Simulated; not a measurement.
# SrC2Zn3Nb, a composed functional: a self-consistent calculation at fixed positions

Program: an electronic-structure code (development build), plane waves with its own PAW datasets. The cell is a stack of two films. It was generated, and needn't be a real material.

## Input

Lengths are in Å, energies in eV and positions fractional. Keys for the starting density, mixing and convergence are left out.

```yaml
crystal:
  lattice:
    - [3.999806, -0.019485, -0.00473]
    - [-0.019485, 3.986003, 0.044806]
    - [-0.008982, 0.085078, 7.44421]
  atoms:
    - { symbol: Sr, position: [0.334687, 0.084824, 0.230195] }
    - { symbol: C, position: [0.837384, 0.580974, 0.310065] }
    - { symbol: C, position: [0.830414, 0.588323, 0.155984] }
    - { symbol: Zn, position: [0.018436, 0.615888, 0.607291] }
    - { symbol: Zn, position: [0.516597, 0.120402, 0.608327] }
    - { symbol: Zn, position: [0.526227, 0.622914, 0.853349] }
    - { symbol: Nb, position: [0.01204, 0.125436, 0.851145] }
kpoints:
  mp_grid: { grid: [5, 5, 3], shift: [0.0, 0.0, 0.5] }
magnetization:
  spin_polarized: false
scf:
  occupations: { method: fermi_dirac }
  lower_state_search: "off"
hamiltonian:
  pseudopotentials: { kind: paw }
  xc: { exchange: r2scan, correlation: pbe }
basis:
  ecutwfc: 500
```

## Result

- Free energy: -18593.0806 eV per cell, -2656.1544 eV per atom (its zero depends on the PAW datasets)
- Energy extrapolated to zero smearing: -18593.0212 eV per cell
- Valence electrons: 67
- k-points at the start of the run: 38
- Spin: not polarised

Electrons near each atom are the smooth valence density's integral over a sphere (radii in Å: Sr 1.40, C 1.06, Zn 1.40, Nb 1.40). The spheres may overlap, only waves up to 11 Å⁻¹ are summed, and the values aren't ionic charges.

| Atom | Electrons |
|---|---|
| Sr 1 | 8.09 |
| C 2 | 4.53 |
| C 3 | 4.49 |
| Zn 4 | 11.30 |
| Zn 5 | 11.31 |
| Zn 6 | 11.40 |
| Nb 7 | 11.23 |

Long-wave Fourier components of the smooth valence density, as its integral over the cell times exp(-iG·r), in electrons:

| h k l | d, Å | Re | Im |
|---|---|---|---|
| 0 0 1 | 7.443 | -2.09 | 17.4 |
| 1 0 0 | 4.000 | -0.90 | 0.68 |
| 0 1 0 | 3.985 | -0.78 | 0.21 |
| 0 0 2 | 3.721 | -9.82 | -3.45 |
| 0 1 1 | 3.547 | -1.00 | -0.59 |
| 1 0 -1 | 3.526 | 0.02 | 1.03 |
| 1 0 1 | 3.520 | -2.22 | -0.11 |
| 0 1 -1 | 3.481 | 0.30 | 1.91 |
| 1 -1 0 | 2.837 | -1.71 | -9.77 |
| 1 1 0 | 2.809 | -9.55 | -3.32 |
| 0 1 2 | 2.751 | -2.83 | -1.17 |
| 1 0 -2 | 2.728 | 2.45 | 2.62 |
| 1 0 2 | 2.721 | -0.16 | -0.65 |
| 0 1 -2 | 2.690 | 0.63 | 2.41 |

This state isn't known to be the ground state.
